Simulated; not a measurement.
# Pr2O2I2, PBEsol: a self-consistent calculation at fixed positions

Program: an electronic-structure code (development build), plane waves with its own PAW datasets. The cell is strained, with displaced atoms. It was generated, and needn't be a real material.

## Input

Lengths are in Å, energies in eV and positions fractional. Keys for the starting density, mixing and convergence are left out.

```yaml
crystal:
  lattice:
    - [4.091169, -0.049338, 0.088165]
    - [-0.049338, 4.02999, -0.020206]
    - [0.197691, -0.045308, 9.088935]
  atoms:
    - { symbol: Pr, position: [0.025173, 0.532672, 0.140021] }
    - { symbol: Pr, position: [0.49301, 0.959752, 0.88581] }
    - { symbol: O, position: [0.984684, 0.99606, 0.998001] }
    - { symbol: O, position: [0.480638, 0.523312, 0.003081] }
    - { symbol: I, position: [0.98529, 0.520502, 0.663723] }
    - { symbol: I, position: [0.479431, 0.992966, 0.319374] }
kpoints:
  mp_grid: { grid: [5, 5, 2], shift: [0.0, 0.5, 0.0] }
magnetization:
  spin_polarized: false
scf:
  occupations: { method: fermi_dirac }
  lower_state_search: "off"
hamiltonian:
  pseudopotentials: { kind: paw }
  xc: pbesol
basis:
  ecutwfc: 420
```

## Result

- Free energy: -29678.7917 eV per cell, -4946.4653 eV per atom (its zero depends on the PAW datasets)
- Energy extrapolated to zero smearing: -29678.3333 eV per cell
- Valence electrons: 72
- k-points at the start of the run: 26
- Spin: not polarised

Electrons near each atom are the smooth valence density's integral over a sphere (radii in Å: Pr 1.40, O 0.95, I 1.40). The spheres may overlap, only waves up to 11 Å⁻¹ are summed, and the values aren't ionic charges.

| Atom | Electrons |
|---|---|
| Pr 1 | 10.53 |
| Pr 2 | 10.63 |
| O 3 | 5.68 |
| O 4 | 5.74 |
| I 5 | 15.11 |
| I 6 | 15.15 |

Long-wave Fourier components of the smooth valence density, as its integral over the cell times exp(-iG·r), in electrons:

| h k l | d, Å | Re | Im |
|---|---|---|---|
| 0 0 1 | 9.082 | 12.9 | -2.10 |
| 0 0 2 | 4.541 | -4.40 | -1.66 |
| 1 0 0 | 4.087 | 0.01 | -2.20 |
| 0 1 0 | 4.029 | 0.06 | 6.65 |
| 1 0 1 | 3.789 | -5.12 | 9.82 |
| 0 1 -1 | 3.696 | 2.76 | 12.9 |
| 0 1 1 | 3.670 | 1.03 | -8.51 |
| 1 0 -1 | 3.669 | 1.04 | -11.8 |
| 1 0 2 | 3.105 | 1.09 | -28.0 |
| 0 1 -2 | 3.028 | -0.53 | -28.2 |
| 0 0 3 | 3.027 | 20.8 | 5.19 |
| 0 1 2 | 3.000 | 0.61 | 27.6 |
| 1 0 -2 | 2.975 | -1.20 | 27.5 |
| 1 -1 0 | 2.904 | -21.3 | -0.63 |

This state isn't known to be the ground state.
